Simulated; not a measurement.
# Ni2Al4, a composed functional: a self-consistent calculation at fixed positions

Program: an electronic-structure code (development build), plane waves with its own PAW datasets. The cell is a known structure type with other elements put in, at an estimated volume. It was generated, and needn't be a real material.

## Input

Lengths are in Å, energies in eV and positions fractional. Keys for the starting density, mixing and convergence are left out.

```yaml
crystal:
  lattice:
    - [4.86219, 0.0, 0.0]
    - [0.0, 5.449707, 0.0]
    - [0.0, 0.0, 2.665251]
  atoms:
    - { symbol: Ni, position: [0.0, 0.0, 0.0], spin: 2.0 }
    - { symbol: Ni, position: [0.5, 0.5, 0.5], spin: -2.0 }
    - { symbol: Al, position: [0.1879, 0.355, 0.038] }
    - { symbol: Al, position: [0.8121, 0.645, 0.038] }
    - { symbol: Al, position: [0.3121, 0.855, 0.538] }
    - { symbol: Al, position: [0.6879, 0.145, 0.538] }
kpoints:
  mp_grid: { grid: [2, 2, 4], shift: [0, 0, 0] }
magnetization:
  spin_polarized: true
scf:
  occupations: { method: cold, width: 0.0382 }
hamiltonian:
  pseudopotentials: { kind: paw }
  xc: { preset: r2scan0, exx: 0.115 }
basis:
  ecutwfc: 500
```

## Result

The hybrid ran on the mesh above. Its free energy and density were then corrected to a 4×4×7 mesh, by adding the change that an r2SCAN run showed between the two meshes.

- Free energy: -13846.3075 eV per cell, -2307.7179 eV per atom (its zero depends on the PAW datasets)
- Valence electrons: 48
- k-points at the start of the run: 12
- Spin: collinear
- Total spin moment of the cell: about 0.0 μB

Electrons near each atom are the smooth valence density's integral over a sphere (radii in Å: Ni 1.38, Al 1.40). The spheres may overlap, only waves up to 11 Å⁻¹ are summed, and the values aren't ionic charges. The spin moments are the program's own, from other spheres that don't overlap.

| Atom | Electrons | Spin moment, μB |
|---|---|---|
| Ni 1 | 18.80 | 0.04 |
| Ni 2 | 18.80 | -0.04 |
| Al 3 | 2.95 | -0.01 |
| Al 4 | 2.95 | -0.01 |
| Al 5 | 2.95 | 0.01 |
| Al 6 | 2.95 | 0.01 |

Long-wave Fourier components of the smooth valence density, as its integral over the cell times exp(-iG·r), in electrons:

| h k l | d, Å | Re | Im |
|---|---|---|---|
| 1 1 0 | 3.628 | 28.8 | 0.00 |
| 1 -1 0 | 3.628 | 28.8 | 0.00 |
| 0 2 0 | 2.725 | 25.8 | 0.00 |
| 2 0 0 | 2.431 | 24.0 | 0.00 |
| 0 1 1 | 2.394 | 24.0 | 0.07 |
| 0 1 -1 | 2.394 | 24.0 | -0.07 |
| 1 2 0 | 2.377 | 0.27 | 0.00 |
| 1 -2 0 | 2.377 | -0.27 | 0.00 |
| 1 0 1 | 2.337 | 23.7 | 0.02 |
| 1 0 -1 | 2.337 | 23.7 | -0.02 |
| 2 1 0 | 2.220 | 0.19 | 0.00 |
| 2 -1 0 | 2.220 | -0.19 | 0.00 |
| 1 1 1 | 2.148 | 0.28 | -0.06 |
| 1 1 -1 | 2.148 | 0.28 | 0.06 |

This state isn't known to be the ground state.
